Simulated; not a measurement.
# P4Bi2Si2, PBEsol: a self-consistent calculation at fixed positions

Program: an electronic-structure code (development build), plane waves with its own PAW datasets. The cell is a known structure type with other elements put in, at an estimated volume. It was generated, and needn't be a real material.

## Input

Lengths are in Å, energies in eV and positions fractional. Keys for the starting density, mixing and convergence are left out.

```yaml
crystal:
  lattice:
    - [0.0, 6.119503, 0.0]
    - [6.119503, 0.0, 0.0]
    - [3.059751, 3.059751, -5.399089]
  atoms:
    - { symbol: P, position: [0.375, 0.395, 0.75] }
    - { symbol: P, position: [0.605, 0.125, 0.25] }
    - { symbol: P, position: [0.875, 0.855, 0.75] }
    - { symbol: P, position: [0.145, 0.625, 0.25] }
    - { symbol: Bi, position: [0.5, 0.5, 0.0] }
    - { symbol: Bi, position: [0.25, 0.75, 0.5] }
    - { symbol: Si, position: [0.0, 0.0, 0.0] }
    - { symbol: Si, position: [0.75, 0.25, 0.5] }
kpoints:
  mp_grid: { grid: [4, 4, 4], shift: [0.0, 0.0, 0.5] }
magnetization:
  spin_polarized: false
scf:
  occupations: { method: fermi_dirac, width: 0.0452 }
  lower_state_search: "off"
hamiltonian:
  pseudopotentials: { kind: paw }
  xc: pbesol
basis:
  ecutwfc: 420
```

## Result

- Free energy: -28680.4872 eV per cell, -3585.0609 eV per atom (its zero depends on the PAW datasets)
- Energy extrapolated to zero smearing: -28680.4582 eV per cell
- Valence electrons: 58
- k-points at the start of the run: 11
- Spin: not polarised

Electrons near each atom are the smooth valence density's integral over a sphere (radii in Å: P 1.39, Bi 1.40, Si 1.40). The spheres may overlap, only waves up to 11 Å⁻¹ are summed, and the values aren't ionic charges.

| Atom | Electrons |
|---|---|
| P 1 | 4.54 |
| P 2 | 4.54 |
| P 3 | 4.54 |
| P 4 | 4.54 |
| Bi 5 | 13.12 |
| Bi 6 | 13.12 |
| Si 7 | 2.88 |
| Si 8 | 2.88 |

Long-wave Fourier components of the smooth valence density, as its integral over the cell times exp(-iG·r), in electrons:

| h k l | d, Å | Re | Im |
|---|---|---|---|
| 0 1 0 | 5.324 | -9.86 | 9.86 |
| 0 1 1 | 5.324 | -9.86 | -9.86 |
| 1 0 0 | 5.324 | -9.86 | -9.86 |
| 1 0 1 | 5.324 | -9.86 | 9.86 |
| 1 1 0 | 3.377 | 20.3 | 8.84 |
| 1 -1 1 | 3.377 | 20.3 | 8.84 |
| 1 -1 -1 | 3.377 | 20.3 | -8.84 |
| 1 1 2 | 3.377 | 20.3 | -8.84 |
| 0 1 2 | 3.103 | -6.72 | 6.72 |
| 0 1 -1 | 3.103 | -6.72 | -6.72 |
| 1 0 2 | 3.103 | -6.72 | -6.72 |
| 1 0 -1 | 3.103 | -6.72 | 6.72 |
| 0 2 1 | 3.060 | 11.0 | 0.00 |
| 2 0 1 | 3.060 | 11.0 | 0.00 |

This state isn't known to be the ground state.
